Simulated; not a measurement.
# Sr2V2O6, PBE +U: a self-consistent calculation at fixed positions

Program: an electronic-structure code (development build), plane waves with its own PAW datasets. The cell matches entry 1512118 of the Crystallography Open Database, at 1.035 times its volume per atom.

## Input

Lengths are in Å, energies in eV and positions fractional. Keys for the starting density, mixing and convergence are left out.

```yaml
crystal:
  lattice:
    - [3.88714763, 3.88714763, 0.0]
    - [3.88714763, -3.88714763, 0.0]
    - [0.0, 0.0, 3.88714763]
  atoms:
    - { symbol: Sr, position: [0.0, 0.0, 0.0] }
    - { symbol: Sr, position: [0.5, 0.5, 0.0] }
    - { symbol: V, position: [0.0, 0.5, 0.5], spin: 2.0 }
    - { symbol: V, position: [0.5, 0.0, 0.5], spin: 2.0 }
    - { symbol: O, position: [0.25, 0.25, 0.5] }
    - { symbol: O, position: [0.75, 0.75, 0.5] }
    - { symbol: O, position: [0.25, 0.75, 0.5] }
    - { symbol: O, position: [0.75, 0.25, 0.5] }
    - { symbol: O, position: [0.0, 0.5, 0.0] }
    - { symbol: O, position: [0.5, 0.0, 0.0] }
kpoints:
  mp_grid: { grid: [4, 4, 5], shift: [0.5, 0.5, 0.0] }
magnetization:
  spin_polarized: true
scf:
  occupations: { method: fermi_dirac }
hamiltonian:
  pseudopotentials: { kind: paw }
  xc: pbe
  hubbard:
    projectors: all-electron-ortho-atomic
    sites: [{ species: V, l: d, u_eff: 5.01 }]
basis:
  ecutwfc: 420
```

## Result

- Free energy: -16321.1720 eV per cell, -1632.1172 eV per atom (its zero depends on the PAW datasets)
- Energy extrapolated to zero smearing: -16321.1710 eV per cell
- Valence electrons: 82
- k-points at the start of the run: 40 (the crystal's symmetry wasn't imposed)
- Spin: collinear
- Total spin moment of the cell: about 2.0 μB

Electrons near each atom are the smooth valence density's integral over a sphere (radii in Å: Sr 1.40, V 1.40, O 0.95). The spheres may overlap, only waves up to 11 Å⁻¹ are summed, and the values aren't ionic charges. The spin moments are the program's own, from other spheres that don't overlap.

| Atom | Electrons | Spin moment, μB |
|---|---|---|
| Sr 1 | 8.07 | 0.00 |
| Sr 2 | 8.07 | 0.00 |
| V 3 | 13.16 | 0.86 |
| V 4 | 13.16 | 0.86 |
| O 5 | 5.74 | -0.03 |
| O 6 | 5.74 | -0.03 |
| O 7 | 5.74 | -0.03 |
| O 8 | 5.74 | -0.03 |
| O 9 | 5.74 | -0.02 |
| O 10 | 5.74 | -0.02 |

Long-wave Fourier components of the smooth valence density, as its integral over the cell times exp(-iG·r), in electrons:

| h k l | d, Å | Re | Im |
|---|---|---|---|
| 1 1 0 | 3.887 | -17.1 | 0.00 |
| 0 0 1 | 3.887 | -17.2 | 0.00 |
| 1 -1 0 | 3.887 | -17.1 | 0.00 |
| 0 1 1 | 3.174 | 0.06 | 0.00 |
| 0 1 -1 | 3.174 | -0.06 | 0.00 |
| 1 1 1 | 2.749 | 15.0 | 0.00 |
| 1 1 -1 | 2.749 | 14.9 | 0.00 |
| 2 0 0 | 2.749 | 15.0 | 0.00 |
| 0 2 0 | 2.749 | 14.9 | 0.00 |
| 1 -1 1 | 2.749 | 15.0 | 0.00 |
| 1 -1 -1 | 2.749 | 14.9 | 0.00 |
| 1 2 0 | 2.458 | 0.06 | 0.00 |
| 2 1 0 | 2.458 | -0.06 | 0.00 |
| 1 -2 0 | 2.458 | -0.06 | 0.00 |

This state isn't known to be the ground state.
